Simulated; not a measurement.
# Li2Br4Mo2Cd4Se4, a composed functional: a self-consistent calculation at fixed positions

Program: an electronic-structure code (development build), plane waves with its own PAW datasets. The cell is a stack of two films. It was generated, and needn't be a real material.

## Input

Lengths are in Å, energies in eV and positions fractional. Keys for the starting density, mixing and convergence are left out.

```yaml
crystal:
  lattice:
    - [4.057293, 0.025842, -0.034608]
    - [-0.043671, -6.742359, -0.009776]
    - [-0.124517, 0.020813, 14.467562]
  atoms:
    - { symbol: Li, position: [0.331974, 0.680736, 0.232714] }
    - { symbol: Li, position: [0.234039, 0.189637, 0.053713] }
    - { symbol: Br, position: [0.272684, 0.436454, 0.134826] }
    - { symbol: Br, position: [0.287407, 0.9126, 0.141533] }
    - { symbol: Br, position: [0.206375, 0.181046, 0.409684] }
    - { symbol: Br, position: [0.780498, 0.671992, 0.318201] }
    - { symbol: Mo, position: [0.790508, 0.182798, 0.257883], spin: 2.0 }
    - { symbol: Mo, position: [0.750385, 0.709024, 0.034861], spin: 2.0 }
    - { symbol: Cd, position: [0.282876, 0.944701, 0.536362] }
    - { symbol: Cd, position: [0.789868, 0.965515, 0.781226] }
    - { symbol: Cd, position: [0.728538, 0.474786, 0.616259] }
    - { symbol: Cd, position: [0.257973, 0.444588, 0.880701] }
    - { symbol: Se, position: [0.202005, 0.294485, 0.528608] }
    - { symbol: Se, position: [0.791999, 0.312115, 0.801134] }
    - { symbol: Se, position: [0.744872, 0.814322, 0.610657] }
    - { symbol: Se, position: [0.245314, 0.845426, 0.884146] }
kpoints:
  mp_grid: { grid: [5, 3, 2], shift: [0.0, 0.5, 0.5] }
magnetization:
  spin_polarized: true
scf:
  occupations: { method: fermi_dirac }
hamiltonian:
  pseudopotentials: { kind: paw }
  xc: { exchange: pbe, correlation: lda }
basis:
  ecutwfc: 420
```

## Result

- Free energy: -76969.5355 eV per cell, -4810.5960 eV per atom (its zero depends on the PAW datasets)
- Energy extrapolated to zero smearing: -76969.4618 eV per cell
- Valence electrons: 206
- k-points at the start of the run: 15
- Spin: collinear

Electrons near each atom are the smooth valence density's integral over a sphere (radii in Å: Li 1.40, Br 1.40, Mo 1.40, Cd 1.40, Se 1.40). The spheres may overlap, only waves up to 11 Å⁻¹ are summed, and the values aren't ionic charges. The spin moments are the program's own, from other spheres that don't overlap.

| Atom | Electrons | Spin moment, μB |
|---|---|---|
| Li 1 | 3.81 | 0.00 |
| Li 2 | 3.23 | 0.01 |
| Br 3 | 6.28 | 0.01 |
| Br 4 | 6.30 | 0.00 |
| Br 5 | 7.00 | 0.01 |
| Br 6 | 6.17 | 0.02 |
| Mo 7 | 12.30 | 3.31 |
| Mo 8 | 12.30 | -3.31 |
| Cd 9 | 19.10 | 0.00 |
| Cd 10 | 18.92 | -0.01 |
| Cd 11 | 18.91 | -0.01 |
| Cd 12 | 18.88 | 0.02 |
| Se 13 | 15.96 | 0.00 |
| Se 14 | 15.32 | 0.00 |
| Se 15 | 15.45 | -0.01 |
| Se 16 | 15.11 | -0.01 |

Long-wave Fourier components of the smooth valence density, as its integral over the cell times exp(-iG·r), in electrons:

| h k l | d, Å | Re | Im |
|---|---|---|---|
| 0 0 1 | 14.466 | -10.4 | 47.9 |
| 0 0 2 | 7.233 | 3.97 | -5.14 |
| 0 1 0 | 6.742 | 5.10 | 0.45 |
| 0 1 -1 | 6.118 | -7.30 | 14.2 |
| 0 1 1 | 6.104 | -16.5 | 11.7 |
| 0 1 -2 | 4.939 | -18.9 | 10.8 |
| 0 1 2 | 4.924 | 9.35 | 15.6 |
| 0 0 3 | 4.822 | -39.4 | 41.7 |
| 1 0 0 | 4.057 | 6.84 | 7.04 |
| 0 1 -3 | 3.928 | -9.51 | 36.6 |
| 1 0 -1 | 3.924 | 16.3 | -8.98 |
| 0 1 3 | 3.916 | -23.7 | 8.63 |
| 1 0 1 | 3.889 | -15.3 | -2.28 |
| 0 0 4 | 3.616 | -13.6 | -53.3 |

This state isn't known to be the ground state.
